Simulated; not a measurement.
# Cu2S2Fe2O2, PBE +U: a self-consistent calculation at fixed positions

Program: an electronic-structure code (development build), plane waves with its own PAW datasets. The cell matches entry 7129253 of the Crystallography Open Database, at 1.008 times its volume per atom.

## Input

Lengths are in Å, energies in eV and positions fractional. Keys for the starting density, mixing and convergence are left out.

```yaml
crystal:
  lattice:
    - [3.831977, 0.0, 0.0]
    - [0.0, 3.831977, 0.0]
    - [0.0, 0.0, 8.667795]
  atoms:
    - { symbol: Cu, position: [0.75, 0.25, 0.5], spin: 1.0 }
    - { symbol: Cu, position: [0.25, 0.75, 0.5], spin: 1.0 }
    - { symbol: S, position: [0.25, 0.25, 0.3442] }
    - { symbol: S, position: [0.75, 0.75, 0.6558] }
    - { symbol: Fe, position: [0.25, 0.75, 0.0], spin: -4.0 }
    - { symbol: Fe, position: [0.75, 0.25, 0.0], spin: 4.0 }
    - { symbol: O, position: [0.25, 0.25, 0.9256] }
    - { symbol: O, position: [0.75, 0.75, 0.0744] }
kpoints:
  mp_grid: { grid: [5, 5, 2], shift: [0.0, 0.0, 0.5] }
magnetization:
  spin_polarized: true
scf:
  occupations: { method: gaussian, width: 0.0296 }
hamiltonian:
  pseudopotentials: { kind: paw }
  xc: pbe
  hubbard:
    projectors: all-electron-ortho-atomic
    sites:
      - { species: Cu, l: d, u_eff: 4.53 }
      - { species: Fe, l: d, u_eff: 1.75 }
    double_counting: amf
total_charge: -1
basis:
  ecutwfc: 420
```

## Result

- Free energy: -25140.6119 eV per cell, -3142.5765 eV per atom (its zero depends on the PAW datasets)
- Energy extrapolated to zero smearing: -25140.6106 eV per cell
- Valence electrons: 95
- k-points at the start of the run: 25 (the crystal's symmetry wasn't imposed)
- Spin: collinear
- Total spin moment of the cell: about 0.2 μB

Electrons near each atom are the smooth valence density's integral over a sphere (radii in Å: Cu 1.40, S 1.32, Fe 1.40, O 0.95). The spheres may overlap, only waves up to 11 Å⁻¹ are summed, and the values aren't ionic charges. The spin moments are the program's own, from other spheres that don't overlap.

| Atom | Electrons | Spin moment, μB |
|---|---|---|
| Cu 1 | 18.84 | 0.04 |
| Cu 2 | 18.84 | 0.05 |
| S 3 | 5.43 | 0.02 |
| S 4 | 5.43 | 0.02 |
| Fe 5 | 15.72 | -3.03 |
| Fe 6 | 15.71 | 3.04 |
| O 7 | 5.71 | 0.00 |
| O 8 | 5.71 | 0.00 |

Long-wave Fourier components of the smooth valence density, as its integral over the cell times exp(-iG·r), in electrons:

| h k l | d, Å | Re | Im |
|---|---|---|---|
| 0 0 1 | 8.668 | -1.99 | 0.00 |
| 0 0 2 | 4.334 | 62.4 | 0.00 |
| 0 1 1 | 3.505 | -1.06 | 0.00 |
| 0 1 -1 | 3.505 | 1.06 | 0.00 |
| 1 0 1 | 3.505 | -1.06 | 0.00 |
| 1 0 -1 | 3.505 | 1.06 | 0.00 |
| 0 0 3 | 2.889 | -0.33 | 0.00 |
| 0 1 2 | 2.871 | 11.5 | 0.00 |
| 0 1 -2 | 2.871 | -11.5 | 0.00 |
| 1 0 2 | 2.871 | 11.5 | 0.00 |
| 1 0 -2 | 2.871 | -11.5 | 0.00 |
| 1 1 0 | 2.710 | 36.4 | 0.00 |
| 1 -1 0 | 2.710 | -36.5 | 0.00 |
| 1 1 1 | 2.586 | -11.3 | 0.00 |

A later search on this cell and these settings reached a state 1.7 meV per atom lower, so the state above isn't the ground state.
